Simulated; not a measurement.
# ZnBr2, PBE: a self-consistent calculation at fixed positions

Program: an electronic-structure code (development build), plane waves with its own PAW datasets. The cell matches entry 9009135 of the Crystallography Open Database, at 0.983 times its volume per atom.

## Input

Lengths are in Å, energies in eV and positions fractional. Keys for the starting density, mixing and convergence are left out.

```yaml
crystal:
  lattice:
    - [3.898088, 0.0, 0.0]
    - [-1.949044, 3.375844, 0.0]
    - [0.0, -2.250559, 6.208431]
  atoms:
    - { symbol: Zn, position: [0.0, 0.0, 0.0] }
    - { symbol: Br, position: [0.25, 0.5, 0.75] }
    - { symbol: Br, position: [0.75, 0.5, 0.25] }
kpoints:
  mp_grid: { grid: [5, 6, 3], shift: [0.0, 0.5, 0.0] }
magnetization:
  spin_polarized: false
scf:
  occupations: { method: fermi_dirac, width: 0.0851 }
  lower_state_search: "off"
hamiltonian:
  pseudopotentials: { kind: paw }
  xc: pbe
basis:
  ecutwfc: 420
```

## Result

- Free energy: -8887.7163 eV per cell, -2962.5721 eV per atom (its zero depends on the PAW datasets)
- Energy extrapolated to zero smearing: -8887.7163 eV per cell
- Valence electrons: 26
- k-points at the start of the run: 45
- Spin: not polarised

Electrons near each atom are the smooth valence density's integral over a sphere (radii in Å: Zn 1.40, Br 1.40). The spheres may overlap, only waves up to 11 Å⁻¹ are summed, and the values aren't ionic charges.

| Atom | Electrons |
|---|---|
| Zn 1 | 10.86 |
| Br 2 | 6.03 |
| Br 3 | 6.03 |

Long-wave Fourier components of the smooth valence density, as its integral over the cell times exp(-iG·r), in electrons:

| h k l | d, Å | Re | Im |
|---|---|---|---|
| 0 0 1 | 6.208 | 10.7 | 0.00 |
| 0 1 -1 | 3.322 | 8.76 | 0.00 |
| 1 0 0 | 3.322 | 8.76 | 0.00 |
| 1 -1 0 | 3.322 | 8.76 | 0.00 |
| 1 0 -1 | 3.174 | 2.30 | 0.00 |
| 1 -1 1 | 3.174 | 2.30 | 0.00 |
| 0 1 0 | 3.174 | 2.30 | 0.00 |
| 0 0 2 | 3.104 | 2.49 | 0.00 |
| 0 1 -2 | 2.733 | 12.6 | 0.00 |
| 1 0 1 | 2.733 | 12.6 | 0.00 |
| 1 -1 -1 | 2.733 | 12.6 | 0.00 |
| 0 1 1 | 2.502 | 7.46 | 0.00 |
| 1 0 -2 | 2.502 | 7.46 | 0.00 |
| 1 -1 2 | 2.502 | 7.46 | 0.00 |

This state isn't known to be the ground state.
